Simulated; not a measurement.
# Ga4Cl8H4, a composed functional: a self-consistent calculation at fixed positions

Program: an electronic-structure code (development build), plane waves with its own PAW datasets. The cell is strained, with displaced atoms. It was generated, and needn't be a real material.

## Input

Lengths are in Å, energies in eV and positions fractional. Keys for the starting density, mixing and convergence are left out.

```yaml
crystal:
  lattice:
    - [6.349308, 0.121641, 0.048848]
    - [3.057651, -6.237243, -0.003059]
    - [0.543947, -0.0336, -9.826104]
  atoms:
    - { symbol: Ga, position: [0.355819, 0.712176, 0.447923] }
    - { symbol: Ga, position: [0.921243, 0.735361, 0.063695] }
    - { symbol: Ga, position: [0.682522, 0.235906, 0.596476] }
    - { symbol: Ga, position: [0.086398, 0.252334, 0.926358] }
    - { symbol: Cl, position: [0.969196, 0.790468, 0.410055] }
    - { symbol: Cl, position: [0.239114, 0.780364, 0.081895] }
    - { symbol: Cl, position: [0.034266, 0.211984, 0.567493] }
    - { symbol: Cl, position: [0.763384, 0.222951, 0.910719] }
    - { symbol: Cl, position: [0.437965, 0.629746, 0.642615] }
    - { symbol: Cl, position: [0.911784, 0.633544, 0.854085] }
    - { symbol: Cl, position: [0.581807, 0.351849, 0.37118] }
    - { symbol: Cl, position: [0.051359, 0.359767, 0.152715] }
    - { symbol: H, position: [0.404578, 0.896161, 0.371805] }
    - { symbol: H, position: [0.695999, 0.894687, 0.114551] }
    - { symbol: H, position: [0.605521, 0.111116, 0.626016] }
    - { symbol: H, position: [0.286806, 0.113812, 0.861941] }
kpoints:
  mp_grid: { grid: [3, 3, 2], shift: [0.0, 0.0, 0.0] }
magnetization:
  spin_polarized: false
scf:
  occupations: { method: fermi_dirac }
  lower_state_search: "off"
hamiltonian:
  pseudopotentials: { kind: paw }
  xc: { exchange: { slater: 0.82, rpw86: 0.18 }, correlation: pbe }
basis:
  ecutwfc: 420
```

## Result

- Free energy: -23165.9363 eV per cell, -1447.8710 eV per atom (its zero depends on the PAW datasets)
- Energy extrapolated to zero smearing: -23165.9363 eV per cell
- Valence electrons: 112
- k-points at the start of the run: 10
- Spin: not polarised

Electrons near each atom are the smooth valence density's integral over a sphere (radii in Å: Ga 1.40, Cl 1.28, H 0.66). The spheres may overlap, only waves up to 11 Å⁻¹ are summed, and the values aren't ionic charges.

| Atom | Electrons |
|---|---|
| Ga 1 | 12.47 |
| Ga 2 | 12.39 |
| Ga 3 | 12.52 |
| Ga 4 | 12.40 |
| Cl 5 | 6.13 |
| Cl 6 | 6.17 |
| Cl 7 | 6.17 |
| Cl 8 | 6.20 |
| Cl 9 | 6.32 |
| Cl 10 | 6.20 |
| Cl 11 | 6.17 |
| Cl 12 | 6.13 |
| H 13 | 0.60 |
| H 14 | 0.67 |
| H 15 | 0.92 |
| H 16 | 0.73 |

Long-wave Fourier components of the smooth valence density, as its integral over the cell times exp(-iG·r), in electrons:

| h k l | d, Å | Re | Im |
|---|---|---|---|
| 0 0 1 | 9.830 | -0.59 | 3.37 |
| 0 1 0 | 6.295 | -10.5 | -0.95 |
| 1 0 0 | 5.750 | 18.6 | 2.69 |
| 1 1 0 | 5.577 | 18.1 | -1.00 |
| 0 1 1 | 5.322 | 18.6 | 1.18 |
| 0 1 -1 | 5.280 | -18.0 | -0.65 |
| 1 0 1 | 5.051 | 23.3 | -1.58 |
| 1 1 1 | 4.949 | -24.9 | 1.27 |
| 0 0 2 | 4.915 | 33.1 | -1.26 |
| 1 0 -1 | 4.880 | 39.3 | 1.45 |
| 1 1 -1 | 4.758 | -38.5 | -2.63 |
| 0 1 2 | 3.890 | 2.88 | 3.02 |
| 0 1 -2 | 3.858 | 1.39 | 5.91 |
| 1 0 2 | 3.811 | 15.1 | -1.76 |

This state isn't known to be the ground state.
